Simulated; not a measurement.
# Nd4Se3O4, r2SCAN +U: a self-consistent calculation at fixed positions

Program: an electronic-structure code (development build), plane waves with its own PAW datasets. The cell is strained, with displaced atoms. It was generated, and needn't be a real material.

## Input

Lengths are in Å, energies in eV and positions fractional. Keys for the starting density, mixing and convergence are left out.

```yaml
crystal:
  lattice:
    - [-8.689082, -0.062332, -0.072376]
    - [-0.029396, -4.046456, -0.015707]
    - [0.069576, 2.048482, 6.715123]
  atoms:
    - { symbol: Nd, position: [0.003158, 0.987129, 0.013139] }
    - { symbol: Nd, position: [0.500551, 0.002944, 0.034888] }
    - { symbol: Nd, position: [0.763968, 0.701125, 0.368462] }
    - { symbol: Nd, position: [0.242108, 0.688195, 0.36382] }
    - { symbol: Se, position: [0.646008, 0.332186, 0.71762] }
    - { symbol: Se, position: [0.350371, 0.376189, 0.727039] }
    - { symbol: Se, position: [0.998031, 0.315732, 0.623824] }
    - { symbol: O, position: [0.756507, 0.088951, 0.168356] }
    - { symbol: O, position: [0.243381, 0.083222, 0.172213] }
    - { symbol: O, position: [0.00373, 0.595889, 0.167294] }
    - { symbol: O, position: [0.496157, 0.632961, 0.23005] }
kpoints:
  mp_grid: { grid: [2, 5, 3], shift: [0.5, 0.0, 0.0] }
magnetization:
  spin_polarized: false
scf:
  occupations: { method: fermi_dirac }
hamiltonian:
  pseudopotentials: { kind: paw }
  xc: r2scan
  hubbard: { projectors: atomic, sites: [{ species: Nd, l: f, u_eff: 5.03 }] }
basis:
  ecutwfc: 500
```

## Result

- Free energy: -48092.0493 eV per cell, -4372.0045 eV per atom (its zero depends on the PAW datasets)
- Energy extrapolated to zero smearing: -48091.8016 eV per cell
- Valence electrons: 128
- k-points at the start of the run: 15
- Spin: not polarised

Electrons near each atom are the smooth valence density's integral over a sphere (radii in Å: Nd 1.40, Se 1.40, O 0.95). The spheres may overlap, only waves up to 11 Å⁻¹ are summed, and the values aren't ionic charges.

| Atom | Electrons |
|---|---|
| Nd 1 | 11.49 |
| Nd 2 | 11.45 |
| Nd 3 | 11.38 |
| Nd 4 | 11.40 |
| Se 5 | 14.97 |
| Se 6 | 14.99 |
| Se 7 | 15.00 |
| O 8 | 5.70 |
| O 9 | 5.71 |
| O 10 | 5.75 |
| O 11 | 5.69 |

Eigenvalues of the Hubbard occupation matrices (for one spin):

- Nd 1 4f: 0.01 0.01 0.02 0.02 0.03 0.52 1.00
- Nd 2 4f: 0.01 0.01 0.01 0.02 0.03 0.55 1.00
- Nd 3 4f: 0.01 0.01 0.01 0.01 0.02 0.59 1.00
- Nd 4 4f: 0.01 0.01 0.01 0.01 0.03 0.57 1.00

Long-wave Fourier components of the smooth valence density, as its integral over the cell times exp(-iG·r), in electrons:

| h k l | d, Å | Re | Im |
|---|---|---|---|
| 1 0 0 | 8.688 | -0.79 | -0.53 |
| 0 0 1 | 6.706 | 0.96 | -2.34 |
| 1 0 -1 | 5.351 | -5.22 | 4.92 |
| 1 0 1 | 5.267 | -5.92 | -7.06 |
| 2 0 0 | 4.344 | 5.97 | 0.44 |
| 0 1 -1 | 3.882 | -12.7 | 18.3 |
| 0 1 0 | 3.866 | -7.89 | -13.4 |
| 2 0 -1 | 3.674 | 17.0 | -11.1 |
| 2 0 1 | 3.619 | 17.2 | 10.2 |
| 1 1 -1 | 3.569 | 6.18 | -1.14 |
| 1 1 0 | 3.544 | 4.71 | 3.62 |
| 1 -1 0 | 3.520 | 1.24 | 1.77 |
| 1 -1 1 | 3.520 | 3.48 | -2.04 |
| 0 0 2 | 3.353 | -21.8 | -23.0 |

This state isn't known to be the ground state.
